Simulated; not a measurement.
# O3NH3, r2SCAN: a self-consistent calculation at fixed positions

Program: an electronic-structure code (development build), plane waves with its own PAW datasets. The system is an isolated atom, molecule or cluster in a periodic box.

## Input

Lengths are in Å, energies in eV and positions fractional. Keys for the starting density, mixing and convergence are left out.

```yaml
crystal:
  lattice:
    - [11.318269, 0.0, 0.0]
    - [0.0, 10.655939, 0.0]
    - [0.0, 0.0, 9.49609]
  atoms:
    - { symbol: O, position: [0.481854348, 0.510444978, 0.584559183] }
    - { symbol: "N", position: [0.37525302, 0.540538028, 0.529710017] }
    - { symbol: O, position: [0.497735203, 0.393138028, 0.570151025] }
    - { symbol: O, position: [0.563631388, 0.370222051, 0.466783772] }
    - { symbol: H, position: [0.348557143, 0.629777949, 0.543459213] }
    - { symbol: H, position: [0.391196656, 0.540301169, 0.415440817] }
    - { symbol: H, position: [0.651442857, 0.380369401, 0.508586424] }
kpoints:
  mp_grid: { grid: [1, 1, 1], shift: [0.0, 0.0, 0.0] }
magnetization:
  spin_polarized: false
scf:
  occupations: { method: gaussian, width: 0.0222 }
  lower_state_search: "off"
hamiltonian:
  pseudopotentials: { kind: paw }
  xc: r2scan
basis:
  ecutwfc: 500
```

## Result

- Free energy: -2128.5905 eV per cell, -304.0844 eV per atom (its zero depends on the PAW datasets)
- Energy extrapolated to zero smearing: -2128.5905 eV per cell
- Valence electrons: 26
- k-points at the start of the run: 1
- Spin: not polarised

Electrons near each atom are the smooth valence density's integral over a sphere (radii in Å: O 0.95, N 1.02, H 0.66). The spheres may overlap, only waves up to 11 Å⁻¹ are summed, and the values aren't ionic charges.

| Atom | Electrons |
|---|---|
| O 1 | 6.26 |
| N 2 | 5.58 |
| O 3 | 6.43 |
| O 4 | 6.13 |
| H 5 | 0.98 |
| H 6 | 0.85 |
| H 7 | 0.83 |

Long-wave Fourier components of the smooth valence density, as its integral over the cell times exp(-iG·r), in electrons:

| h k l | d, Å | Re | Im |
|---|---|---|---|
| 1 0 0 | 11.318 | -22.4 | -2.58 |
| 0 1 0 | 10.656 | -21.4 | -6.12 |
| 0 0 1 | 9.496 | -23.2 | 4.98 |
| 1 1 0 | 7.758 | 21.8 | 9.08 |
| 1 -1 0 | 7.758 | 14.9 | -3.03 |
| 1 0 1 | 7.275 | 21.3 | -2.37 |
| 1 0 -1 | 7.275 | 18.5 | 6.90 |
| 0 1 1 | 7.090 | 19.2 | 0.99 |
| 0 1 -1 | 7.090 | 18.8 | 10.2 |
| 1 1 1 | 6.008 | -20.9 | -4.08 |
| 1 1 -1 | 6.008 | -18.0 | -12.3 |
| 1 -1 1 | 6.008 | -13.8 | 7.22 |
| 1 -1 -1 | 6.008 | -12.2 | -1.61 |
| 2 0 0 | 5.659 | 14.3 | 2.67 |

This state isn't known to be the ground state.
